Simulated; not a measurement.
# CsB2, PBE: a self-consistent calculation at fixed positions

Program: an electronic-structure code (development build), plane waves with its own PAW datasets. The cell is a known structure type with other elements put in, at an estimated volume. It was generated, and needn't be a real material.

## Input

Lengths are in Å, energies in eV and positions fractional. Keys for the starting density, mixing and convergence are left out.

```yaml
crystal:
  lattice:
    - [0.0, 2.925238, 2.925238]
    - [2.925238, 0.0, 2.925238]
    - [2.925238, 2.925238, 0.0]
  atoms:
    - { symbol: Cs, position: [0.0, 0.0, 0.0] }
    - { symbol: B, position: [0.25, 0.25, 0.25] }
    - { symbol: B, position: [0.75, 0.75, 0.75] }
kpoints:
  mp_grid: { grid: [5, 5, 5], shift: [0.0, 0.0, 0.0] }
magnetization:
  spin_polarized: false
scf:
  occupations: { method: fermi_dirac }
  lower_state_search: "off"
hamiltonian:
  pseudopotentials: { kind: paw }
  xc: pbe
basis:
  ecutwfc: 420
```

## Result

- Free energy: -5971.7253 eV per cell, -1990.5751 eV per atom (its zero depends on the PAW datasets)
- Energy extrapolated to zero smearing: -5971.7074 eV per cell
- Valence electrons: 15
- k-points at the start of the run: 10
- Spin: not polarised

Electrons near each atom are the smooth valence density's integral over a sphere (radii in Å: Cs 1.40, B 1.15). The spheres may overlap, only waves up to 11 Å⁻¹ are summed, and the values aren't ionic charges.

| Atom | Electrons |
|---|---|
| Cs 1 | 6.98 |
| B 2 | 2.38 |
| B 3 | 2.38 |

Long-wave Fourier components of the smooth valence density, as its integral over the cell times exp(-iG·r), in electrons:

| h k l | d, Å | Re | Im |
|---|---|---|---|
| 0 0 1 | 3.378 | 3.62 | 0.00 |
| 0 1 0 | 3.378 | 3.62 | 0.00 |
| 1 0 0 | 3.378 | 3.62 | 0.00 |
| 1 1 1 | 3.378 | 3.62 | 0.00 |
| 0 1 1 | 2.925 | 0.25 | 0.00 |
| 1 0 1 | 2.925 | 0.25 | 0.00 |
| 1 1 0 | 2.925 | 0.25 | 0.00 |
| 1 2 1 | 2.068 | 1.68 | 0.00 |
| 2 1 1 | 2.068 | 1.68 | 0.00 |
| 0 1 -1 | 2.068 | 1.68 | 0.00 |
| 1 0 -1 | 2.068 | 1.68 | 0.00 |
| 1 1 2 | 2.068 | 1.68 | 0.00 |
| 1 -1 0 | 2.068 | 1.68 | 0.00 |
| 0 1 2 | 1.764 | 0.03 | 0.00 |

This state isn't known to be the ground state.
